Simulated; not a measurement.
# Cs2I6Pt, PBE: a self-consistent calculation at fixed positions

Program: an electronic-structure code (development build), plane waves with its own PAW datasets. The cell is a known structure type with other elements put in, then strained and with its atoms displaced. It was generated, and needn't be a real material. It carries a charge of +2 e.

## Input

Lengths are in Å, energies in eV and positions fractional. Keys for the starting density, mixing and convergence are left out.

```yaml
crystal:
  lattice:
    - [0.046123, 5.68127, 5.594759]
    - [5.709031, -0.013822, 5.654704]
    - [5.631709, 5.663893, 0.063499]
  atoms:
    - { symbol: Cs, position: [0.244385, 0.267388, 0.225533] }
    - { symbol: Cs, position: [0.745254, 0.758391, 0.750561] }
    - { symbol: I, position: [0.260803, 0.251262, 0.729034] }
    - { symbol: I, position: [0.746934, 0.786753, 0.195779] }
    - { symbol: I, position: [0.789053, 0.232467, 0.257146] }
    - { symbol: I, position: [0.270724, 0.747189, 0.730041] }
    - { symbol: I, position: [0.260838, 0.70394, 0.296241] }
    - { symbol: I, position: [0.767004, 0.247489, 0.736094] }
    - { symbol: Pt, position: [0.990504, 0.014571, 0.023973] }
kpoints:
  mp_grid: { grid: [3, 3, 3], shift: [0.0, 0.0, 0.5] }
magnetization:
  spin_polarized: false
scf:
  occupations: { method: fermi_dirac, width: 0.0758 }
  lower_state_search: "off"
hamiltonian:
  pseudopotentials: { kind: paw }
  xc: pbe
total_charge: 2
basis:
  ecutwfc: 420
```

## Result

- Free energy: -68959.2703 eV per cell, -7662.1411 eV per atom (its zero depends on the PAW datasets)
- Energy extrapolated to zero smearing: -68959.1524 eV per cell
- Valence electrons: 136
- k-points at the start of the run: 14
- Spin: not polarised

Electrons near each atom are the smooth valence density's integral over a sphere (radii in Å: Cs 1.40, I 1.40, Pt 1.40). The spheres may overlap, only waves up to 11 Å⁻¹ are summed, and the values aren't ionic charges.

| Atom | Electrons |
|---|---|
| Cs 1 | 6.66 |
| Cs 2 | 6.66 |
| I 3 | 14.90 |
| I 4 | 14.93 |
| I 5 | 14.99 |
| I 6 | 14.87 |
| I 7 | 14.87 |
| I 8 | 14.88 |
| Pt 9 | 16.66 |

Long-wave Fourier components of the smooth valence density, as the integral over the cell of the density times exp(-iG·r), in electrons:

| h k l | d, Å | Re | Im |
|---|---|---|---|
| 0 1 0 | 6.570 | 16.2 | -2.32 |
| 1 1 1 | 6.549 | 10.1 | -2.71 |
| 1 0 0 | 6.477 | 16.9 | 0.56 |
| 0 0 1 | 6.451 | 11.7 | -1.08 |
| 1 0 1 | 5.679 | 30.6 | 4.37 |
| 0 1 1 | 5.646 | 30.7 | -1.82 |
| 1 1 0 | 5.592 | 30.9 | 2.53 |
| 1 2 1 | 4.018 | -2.88 | -0.14 |
| 1 -1 0 | 4.015 | -1.03 | 17.4 |
| 1 1 2 | 3.993 | -3.42 | 8.79 |
| 2 1 1 | 3.986 | -3.19 | -6.19 |
| 0 1 -1 | 3.983 | 1.45 | 2.40 |
| 1 0 -1 | 3.930 | -1.66 | 14.6 |
| 1 -1 1 | 3.430 | 28.7 | -1.07 |

This state isn't known to be the ground state.
